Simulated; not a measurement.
# Th2Pd2, a composed functional: a self-consistent calculation at fixed positions

Program: an electronic-structure code (development build), plane waves with its own PAW datasets. The cell is a known structure type with other elements put in, at an estimated volume. It was generated, and needn't be a real material.

## Input

Lengths are in Å, energies in eV and positions fractional. Keys for the starting density, mixing and convergence are left out.

```yaml
crystal:
  lattice:
    - [3.82300098, 0.0, 0.0]
    - [1.91150049, -5.3978401, 0.0]
    - [0.0, 0.0, -4.65391049]
  atoms:
    - { symbol: Th, position: [0.14, 0.72, 0.75] }
    - { symbol: Th, position: [0.86, 0.28, 0.25] }
    - { symbol: Pd, position: [0.415, 0.17, 0.75] }
    - { symbol: Pd, position: [0.585, 0.83, 0.25] }
kpoints:
  mp_grid: { grid: [5, 4, 4], shift: [0.5, 0.0, 0.0] }
magnetization:
  spin_polarized: false
scf:
  occupations: { method: fermi_dirac }
  lower_state_search: "off"
hamiltonian:
  pseudopotentials: { kind: paw }
  xc: { exchange: pbe, correlation: pbe }
basis:
  ecutwfc: 420
```

## Result

- Free energy: -40416.0584 eV per cell, -10104.0146 eV per atom (its zero depends on the PAW datasets)
- Energy extrapolated to zero smearing: -40416.0013 eV per cell
- Valence electrons: 60
- k-points at the start of the run: 33
- Spin: not polarised

Electrons near each atom are the smooth valence density's integral over a sphere (radii in Å: Th 1.40, Pd 1.40). The spheres may overlap, only waves up to 11 Å⁻¹ are summed, and the values aren't ionic charges.

| Atom | Electrons |
|---|---|
| Th 1 | 8.55 |
| Th 2 | 8.55 |
| Pd 3 | 17.43 |
| Pd 4 | 17.43 |

Long-wave Fourier components of the smooth valence density, as the integral over the cell of the density times exp(-iG·r), in electrons:

| h k l | d, Å | Re | Im |
|---|---|---|---|
| 0 1 0 | 5.398 | 12.0 | 0.00 |
| 1 0 0 | 3.604 | -16.1 | 0.00 |
| 1 1 0 | 3.604 | -16.1 | 0.00 |
| 0 1 1 | 3.525 | 13.0 | 0.00 |
| 0 1 -1 | 3.525 | -13.0 | 0.00 |
| 1 0 1 | 2.849 | 16.6 | 0.00 |
| 1 0 -1 | 2.849 | -16.6 | 0.00 |
| 1 1 1 | 2.849 | -16.6 | 0.00 |
| 1 1 -1 | 2.849 | 16.6 | 0.00 |
| 0 2 0 | 2.699 | -17.0 | 0.00 |
| 1 2 0 | 2.620 | -4.16 | 0.00 |
| 1 -1 0 | 2.620 | -4.16 | 0.00 |
| 0 2 1 | 2.335 | 16.7 | 0.00 |
| 0 2 -1 | 2.335 | -16.7 | 0.00 |

This state isn't known to be the ground state.
